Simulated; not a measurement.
# K2TeBr6, r2SCAN: a self-consistent calculation at fixed positions

Program: an electronic-structure code (development build), plane waves with its own PAW datasets. The cell is strained, with displaced atoms. It was generated, and needn't be a real material.

## Input

Lengths are in Å, energies in eV and positions fractional. Keys for the starting density, mixing and convergence are left out.

```yaml
crystal:
  lattice:
    - [-0.014788, 5.534631, 5.511187]
    - [5.51402, -0.031114, 5.527513]
    - [5.463586, 5.500522, 0.019321]
  atoms:
    - { symbol: K, position: [0.245856, 0.240876, 0.234423] }
    - { symbol: K, position: [0.72752, 0.762401, 0.756202] }
    - { symbol: Te, position: [0.965254, 0.010818, 0.001395] }
    - { symbol: Br, position: [0.755145, 0.276586, 0.23824] }
    - { symbol: Br, position: [0.221224, 0.75375, 0.280461] }
    - { symbol: Br, position: [0.248439, 0.768838, 0.723463] }
    - { symbol: Br, position: [0.748274, 0.246561, 0.7693] }
    - { symbol: Br, position: [0.234565, 0.23515, 0.774905] }
    - { symbol: Br, position: [0.710616, 0.755985, 0.27593] }
kpoints:
  mp_grid: { grid: [3, 3, 3], shift: [0.0, 0.0, 0.0] }
magnetization:
  spin_polarized: false
scf:
  occupations: { method: gaussian, width: 0.0124 }
  lower_state_search: "off"
hamiltonian:
  pseudopotentials: { kind: paw }
  xc: r2scan
total_charge: -1
basis:
  ecutwfc: 500
```

## Result

- Free energy: -26842.5720 eV per cell, -2982.5080 eV per atom (its zero depends on the PAW datasets)
- Energy extrapolated to zero smearing: -26842.5718 eV per cell
- Valence electrons: 77
- k-points at the start of the run: 14
- Spin: not polarised

Electrons near each atom are the smooth valence density's integral over a sphere (radii in Å: K 1.40, Te 1.40, Br 1.40). The spheres may overlap, only waves up to 11 Å⁻¹ are summed, and the values aren't ionic charges.

| Atom | Electrons |
|---|---|
| K 1 | 7.77 |
| K 2 | 7.77 |
| Te 3 | 13.96 |
| Br 4 | 6.10 |
| Br 5 | 6.07 |
| Br 6 | 6.08 |
| Br 7 | 6.16 |
| Br 8 | 6.10 |
| Br 9 | 6.07 |

Long-wave Fourier components of the smooth valence density, as its integral over the cell times exp(-iG·r), in electrons:

| h k l | d, Å | Re | Im |
|---|---|---|---|
| 0 1 0 | 6.404 | 15.5 | -0.72 |
| 1 0 0 | 6.378 | 12.9 | 2.68 |
| 1 1 1 | 6.356 | 11.5 | 1.69 |
| 0 0 1 | 6.326 | 13.7 | -0.23 |
| 1 0 1 | 5.533 | 9.75 | 3.10 |
| 1 1 0 | 5.510 | 9.80 | -1.89 |
| 0 1 1 | 5.496 | 9.62 | -4.19 |
| 1 -1 0 | 3.922 | 14.2 | 3.52 |
| 2 1 1 | 3.905 | 14.1 | 3.77 |
| 1 2 1 | 3.904 | 14.7 | 2.40 |
| 0 1 -1 | 3.903 | 14.8 | -6.18 |
| 1 0 -1 | 3.878 | 14.5 | 3.61 |
| 1 1 2 | 3.876 | 14.7 | 3.18 |
| 1 -1 1 | 3.345 | 9.82 | 2.80 |

This state isn't known to be the ground state.
